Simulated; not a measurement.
# Se4Cl4Hg6, r2SCAN: a self-consistent calculation at fixed positions

Program: an electronic-structure code (development build), plane waves with its own PAW datasets. The cell matches entry 1538505 of the Crystallography Open Database, at 1.016 times its volume per atom.

## Input

Lengths are in Å, energies in eV and positions fractional. Keys for the starting density, mixing and convergence are left out.

```yaml
crystal:
  lattice:
    - [-4.553282, 4.553282, 4.553282]
    - [4.553282, -4.553282, 4.553282]
    - [4.553282, 4.553282, -4.553282]
  atoms:
    - { symbol: Se, position: [0.548, 0.548, 0.548] }
    - { symbol: Se, position: [0.5, 0.0, 0.952] }
    - { symbol: Se, position: [0.952, 0.5, 0.0] }
    - { symbol: Se, position: [0.0, 0.952, 0.5] }
    - { symbol: Cl, position: [0.028, 0.028, 0.028] }
    - { symbol: Cl, position: [0.5, 0.0, 0.472] }
    - { symbol: Cl, position: [0.472, 0.5, 0.0] }
    - { symbol: Cl, position: [0.0, 0.472, 0.5] }
    - { symbol: Hg, position: [0.25, 0.555, 0.305] }
    - { symbol: Hg, position: [0.75, 0.945, 0.195] }
    - { symbol: Hg, position: [0.305, 0.25, 0.555] }
    - { symbol: Hg, position: [0.195, 0.75, 0.945] }
    - { symbol: Hg, position: [0.555, 0.305, 0.25] }
    - { symbol: Hg, position: [0.945, 0.195, 0.75] }
kpoints:
  mp_grid: { grid: [3, 3, 3], shift: [0.5, 0.5, 0.5] }
magnetization:
  spin_polarized: false
scf:
  occupations: { method: fermi_dirac, width: 0.0608 }
  lower_state_search: "off"
hamiltonian:
  pseudopotentials: { kind: paw }
  xc: r2scan
basis:
  ecutwfc: 500
```

## Result

- Free energy: -109221.4950 eV per cell, -7801.5354 eV per atom (its zero depends on the PAW datasets)
- Energy extrapolated to zero smearing: -109221.4950 eV per cell
- Valence electrons: 212
- k-points at the start of the run: 4
- Spin: not polarised

Electrons near each atom are the smooth valence density's integral over a sphere (radii in Å: Se 1.40, Cl 1.28, Hg 1.40). The spheres may overlap, only waves up to 11 Å⁻¹ are summed, and the values aren't ionic charges.

| Atom | Electrons |
|---|---|
| Se 1 | 15.07 |
| Se 2 | 15.07 |
| Se 3 | 15.07 |
| Se 4 | 15.07 |
| Cl 5 | 6.19 |
| Cl 6 | 6.19 |
| Cl 7 | 6.19 |
| Cl 8 | 6.19 |
| Hg 9 | 18.57 |
| Hg 10 | 18.57 |
| Hg 11 | 18.57 |
| Hg 12 | 18.57 |
| Hg 13 | 18.57 |
| Hg 14 | 18.57 |

Long-wave Fourier components of the smooth valence density, as its integral over the cell times exp(-iG·r), in electrons:

| h k l | d, Å | Re | Im |
|---|---|---|---|
| 0 0 1 | 6.439 | 0.00 | -14.9 |
| 0 1 0 | 6.439 | 0.00 | -14.9 |
| 0 1 -1 | 6.439 | 0.00 | 14.9 |
| 1 0 0 | 6.439 | 0.00 | -14.9 |
| 1 0 -1 | 6.439 | 0.00 | -14.9 |
| 1 -1 0 | 6.439 | 0.00 | 14.9 |
| 1 1 -1 | 4.553 | -54.5 | 0.00 |
| 1 -1 1 | 4.553 | -54.5 | 0.00 |
| 1 -1 -1 | 4.553 | -54.5 | 0.00 |
| 0 1 1 | 3.718 | 15.9 | 28.6 |
| 0 1 -2 | 3.718 | 15.9 | 28.6 |
| 0 2 -1 | 3.718 | -15.9 | 28.6 |
| 1 0 1 | 3.718 | 15.9 | 28.6 |
| 1 0 -2 | 3.718 | -15.9 | -28.6 |

This state isn't known to be the ground state.
